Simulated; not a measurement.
# P6Be3, r2SCAN: a self-consistent calculation at fixed positions

Program: an electronic-structure code (development build), plane waves with its own PAW datasets. The cell is a known structure type with other elements put in, at an estimated volume. It was generated, and needn't be a real material.

## Input

Lengths are in Å, energies in eV and positions fractional. Keys for the starting density, mixing and convergence are left out.

```yaml
crystal:
  lattice:
    - [2.620539, 4.538893, 0.0]
    - [-2.620528, 4.538893, 0.0]
    - [0.0, 0.0, 4.877594]
  atoms:
    - { symbol: P, position: [0.333, 0.667, 0.2491] }
    - { symbol: P, position: [0.0, 0.333, 0.2491] }
    - { symbol: P, position: [0.667, 0.0, 0.2491] }
    - { symbol: P, position: [0.0, 0.667, 0.7509] }
    - { symbol: P, position: [0.667, 0.333, 0.7509] }
    - { symbol: P, position: [0.333, 0.0, 0.7509] }
    - { symbol: Be, position: [0.3333, 0.3334, 0.5] }
    - { symbol: Be, position: [0.6667, 0.6666, 0.5] }
    - { symbol: Be, position: [0.0, 0.0, 0.0] }
kpoints:
  mp_grid: { grid: [4, 4, 4], shift: [0.0, 0.0, 0.0] }
magnetization:
  spin_polarized: false
scf:
  occupations: { method: fermi_dirac }
  lower_state_search: "off"
hamiltonian:
  pseudopotentials: { kind: paw }
  xc: r2scan
basis:
  ecutwfc: 500
```

## Result

- Free energy: -4829.3640 eV per cell, -536.5960 eV per atom (its zero depends on the PAW datasets)
- Energy extrapolated to zero smearing: -4829.2881 eV per cell
- Valence electrons: 36
- k-points at the start of the run: 24
- Spin: not polarised

Electrons near each atom are the smooth valence density's integral over a sphere (radii in Å: P 1.39, Be 1.31). The spheres may overlap, only waves up to 11 Å⁻¹ are summed, and the values aren't ionic charges.

| Atom | Electrons |
|---|---|
| P 1 | 4.50 |
| P 2 | 4.50 |
| P 3 | 4.50 |
| P 4 | 4.50 |
| P 5 | 4.50 |
| P 6 | 4.50 |
| Be 7 | 3.01 |
| Be 8 | 3.01 |
| Be 9 | 3.03 |

Long-wave Fourier components of the smooth valence density, as its integral over the cell times exp(-iG·r), in electrons:

| h k l | d, Å | Re | Im |
|---|---|---|---|
| 0 0 1 | 4.878 | -1.19 | 0.00 |
| 1 0 1 | 3.323 | 1.64 | 0.00 |
| 1 0 -1 | 3.323 | 1.64 | 0.00 |
| 1 1 1 | 3.323 | 1.64 | 0.00 |
| 1 1 -1 | 3.323 | 1.64 | 0.00 |
| 0 1 1 | 3.323 | 1.64 | 0.00 |
| 0 1 -1 | 3.323 | 1.64 | 0.00 |
| 2 1 0 | 2.620 | -2.28 | 0.00 |
| 1 2 0 | 2.620 | -2.28 | 0.00 |
| 1 -1 0 | 2.620 | -2.28 | 0.00 |
| 0 0 2 | 2.439 | -4.63 | 0.00 |
| 2 1 1 | 2.308 | -4.15 | 0.00 |
| 2 1 -1 | 2.308 | 3.64 | 0.00 |
| 1 2 1 | 2.308 | 3.64 | 0.00 |

This state isn't known to be the ground state.
